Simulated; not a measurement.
# SrCoO2, PBEsol: a self-consistent calculation at fixed positions

Program: an electronic-structure code (development build), plane waves with its own PAW datasets. The cell is a known structure type with other elements put in, at an estimated volume. It was generated, and needn't be a real material.

## Input

Lengths are in Å, energies in eV and positions fractional. Keys for the starting density, mixing and convergence are left out.

```yaml
crystal:
  lattice:
    - [3.967485, 0.0, 0.0]
    - [0.0, 3.967485, 0.0]
    - [0.0, 0.0, 3.454276]
  atoms:
    - { symbol: Sr, position: [0.5, 0.5, 0.5] }
    - { symbol: Co, position: [0.0, 0.0, 0.0] }
    - { symbol: O, position: [0.5, 0.0, 0.0] }
    - { symbol: O, position: [0.0, 0.5, 0.0] }
kpoints:
  mp_grid: { grid: [5, 5, 5], shift: [0.5, 0.5, 0.0] }
magnetization:
  spin_polarized: false
scf:
  occupations: { method: fermi_dirac, width: 0.0198 }
  lower_state_search: "off"
hamiltonian:
  pseudopotentials: { kind: paw }
  xc: pbesol
basis:
  ecutwfc: 420
```

## Result

- Free energy: -9708.6056 eV per cell, -2427.1514 eV per atom (its zero depends on the PAW datasets)
- Energy extrapolated to zero smearing: -9708.5995 eV per cell
- Valence electrons: 39
- k-points at the start of the run: 18
- Spin: not polarised

Electrons near each atom are the smooth valence density's integral over a sphere (radii in Å: Sr 1.40, Co 1.39, O 0.95). The spheres may overlap, only waves up to 11 Å⁻¹ are summed, and the values aren't ionic charges.

| Atom | Electrons |
|---|---|
| Sr 1 | 8.13 |
| Co 2 | 16.84 |
| O 3 | 5.61 |
| O 4 | 5.61 |

Long-wave Fourier components of the smooth valence density, as its integral over the cell times exp(-iG·r), in electrons:

| h k l | d, Å | Re | Im |
|---|---|---|---|
| 0 1 0 | 3.967 | 7.86 | 0.00 |
| 1 0 0 | 3.967 | 7.86 | 0.00 |
| 0 0 1 | 3.454 | 17.5 | 0.00 |
| 1 1 0 | 2.805 | 7.85 | 0.00 |
| 1 -1 0 | 2.805 | 7.85 | 0.00 |
| 0 1 1 | 2.605 | 15.3 | 0.00 |
| 0 1 -1 | 2.605 | 15.3 | 0.00 |
| 1 0 1 | 2.605 | 15.3 | 0.00 |
| 1 0 -1 | 2.605 | 15.3 | 0.00 |
| 1 1 1 | 2.178 | 0.76 | 0.00 |
| 1 1 -1 | 2.178 | 0.76 | 0.00 |
| 1 -1 1 | 2.178 | 0.76 | 0.00 |
| 1 -1 -1 | 2.178 | 0.76 | 0.00 |
| 0 2 0 | 1.984 | 17.7 | 0.00 |

This state isn't known to be the ground state.
